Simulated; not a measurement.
# LiBiF6, r2SCAN: a self-consistent calculation at fixed positions

Program: an electronic-structure code (development build), plane waves with its own PAW datasets. The cell matches entry 1527496 of the Crystallography Open Database, at 1.038 times its volume per atom.

## Input

Lengths are in Å, energies in eV and positions fractional. Keys for the starting density, mixing and convergence are left out.

```yaml
crystal:
  lattice:
    - [5.245296, 0.0, 0.0]
    - [-2.622648, 4.542562, 0.0]
    - [0.0, -3.028371, 4.721202]
  atoms:
    - { symbol: Li, position: [0.5, 0.0, 0.5] }
    - { symbol: Bi, position: [0.0, 0.0, 0.0] }
    - { symbol: F, position: [0.399, 0.214, 0.24] }
    - { symbol: F, position: [0.026, 0.425, 0.24] }
    - { symbol: F, position: [0.815, 0.841, 0.24] }
    - { symbol: F, position: [0.601, 0.786, 0.76] }
    - { symbol: F, position: [0.974, 0.575, 0.76] }
    - { symbol: F, position: [0.185, 0.159, 0.76] }
kpoints:
  mp_grid: { grid: [4, 5, 4], shift: [0.0, 0.5, 0.5] }
magnetization:
  spin_polarized: false
scf:
  occupations: { method: methfessel_paxton, width: 0.1041 }
  lower_state_search: "off"
hamiltonian:
  pseudopotentials: { kind: paw }
  xc: r2scan
basis:
  ecutwfc: 500
```

## Result

- Free energy: -17474.7536 eV per cell, -2184.3442 eV per atom (its zero depends on the PAW datasets)
- Energy extrapolated to zero smearing: -17474.7536 eV per cell
- Valence electrons: 60
- k-points at the start of the run: 40
- Spin: not polarised

Electrons near each atom are the smooth valence density's integral over a sphere (radii in Å: Li 1.40, Bi 1.40, F 0.96). The spheres may overlap, only waves up to 11 Å⁻¹ are summed, and the values aren't ionic charges.

| Atom | Electrons |
|---|---|
| Li 1 | 2.26 |
| Bi 2 | 13.90 |
| F 3 | 6.77 |
| F 4 | 6.77 |
| F 5 | 6.77 |
| F 6 | 6.77 |
| F 7 | 6.77 |
| F 8 | 6.77 |

Long-wave Fourier components of the smooth valence density, as its integral over the cell times exp(-iG·r), in electrons:

| h k l | d, Å | Re | Im |
|---|---|---|---|
| 0 0 1 | 4.721 | 11.0 | 0.00 |
| 1 0 0 | 4.325 | 15.5 | 0.00 |
| 1 -1 0 | 4.325 | 15.5 | 0.00 |
| 0 1 -1 | 4.325 | 15.5 | 0.00 |
| 0 1 0 | 3.824 | 9.83 | 0.00 |
| 1 0 -1 | 3.824 | 9.83 | 0.00 |
| 1 -1 1 | 3.824 | 9.83 | 0.00 |
| 0 1 -2 | 2.793 | 11.0 | 0.00 |
| 1 0 1 | 2.793 | 11.0 | 0.00 |
| 1 -1 -1 | 2.793 | 11.0 | 0.00 |
| 2 -1 0 | 2.623 | -4.97 | 0.00 |
| 1 1 -1 | 2.623 | -4.97 | 0.00 |
| 1 -2 1 | 2.623 | -4.97 | 0.00 |
| 0 1 1 | 2.404 | -1.34 | 0.00 |

This state isn't known to be the ground state.
